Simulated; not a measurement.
# Pb7As2Cd2, PBE: a self-consistent calculation at fixed positions

Program: an electronic-structure code (development build), plane waves with its own PAW datasets. The cell is a known structure type with other elements put in, at an estimated volume. It was generated, and needn't be a real material.

## Input

Lengths are in Å, energies in eV and positions fractional. Keys for the starting density, mixing and convergence are left out.

```yaml
crystal:
  lattice:
    - [4.379778, 5.658987, 0.0]
    - [4.379778, -5.658987, 0.0]
    - [1.519498, 0.0, -6.149225]
  atoms:
    - { symbol: Pb, position: [0.395, 0.065, 0.292] }
    - { symbol: Pb, position: [0.935, 0.605, 0.708] }
    - { symbol: Pb, position: [0.605, 0.935, 0.708] }
    - { symbol: Pb, position: [0.065, 0.395, 0.292] }
    - { symbol: As, position: [0.23, 0.23, 0.108] }
    - { symbol: As, position: [0.77, 0.77, 0.892] }
    - { symbol: Pb, position: [0.406, 0.406, 0.761] }
    - { symbol: Pb, position: [0.594, 0.594, 0.239] }
    - { symbol: Pb, position: [0.0, 0.0, 0.0] }
    - { symbol: Cd, position: [0.303, 0.697, 0.5] }
    - { symbol: Cd, position: [0.697, 0.303, 0.5] }
kpoints:
  mp_grid: { grid: [3, 3, 3], shift: [0.0, 0.0, 0.0] }
magnetization:
  spin_polarized: false
scf:
  occupations: { method: fermi_dirac }
  lower_state_search: "off"
hamiltonian:
  pseudopotentials: { kind: paw }
  xc: pbe
basis:
  ecutwfc: 420
```

## Result

- Free energy: -109547.8787 eV per cell, -9958.8981 eV per atom (its zero depends on the PAW datasets)
- Energy extrapolated to zero smearing: -109547.7714 eV per cell
- Valence electrons: 168
- k-points at the start of the run: 10
- Spin: not polarised

Electrons near each atom are the smooth valence density's integral over a sphere (radii in Å: Pb 1.40, As 1.40, Cd 1.40). The spheres may overlap, only waves up to 11 Å⁻¹ are summed, and the values aren't ionic charges.

| Atom | Electrons |
|---|---|
| Pb 1 | 12.38 |
| Pb 2 | 12.38 |
| Pb 3 | 12.38 |
| Pb 4 | 12.38 |
| As 5 | 15.34 |
| As 6 | 15.34 |
| Pb 7 | 12.26 |
| Pb 8 | 12.26 |
| Pb 9 | 12.45 |
| Cd 10 | 19.02 |
| Cd 11 | 19.02 |

Long-wave Fourier components of the smooth valence density, as its integral over the cell times exp(-iG·r), in electrons:

| h k l | d, Å | Re | Im |
|---|---|---|---|
| 0 1 0 | 6.799 | -13.5 | 0.00 |
| 1 0 0 | 6.799 | -13.5 | 0.00 |
| 0 0 1 | 6.149 | -14.0 | 0.00 |
| 1 -1 0 | 5.659 | 10.8 | 0.00 |
| 0 1 1 | 5.070 | -2.45 | 0.00 |
| 1 0 1 | 5.070 | -2.45 | 0.00 |
| 1 1 0 | 4.252 | -12.0 | 0.00 |
| 0 1 -1 | 4.179 | 43.9 | 0.00 |
| 1 0 -1 | 4.179 | 43.9 | 0.00 |
| 1 -1 1 | 4.164 | 59.8 | 0.00 |
| 1 -1 -1 | 4.164 | 59.8 | 0.00 |
| 1 1 1 | 3.971 | -59.6 | 0.00 |
| 1 -2 0 | 3.449 | 17.4 | 0.00 |
| 2 -1 0 | 3.449 | 17.4 | 0.00 |

This state isn't known to be the ground state.
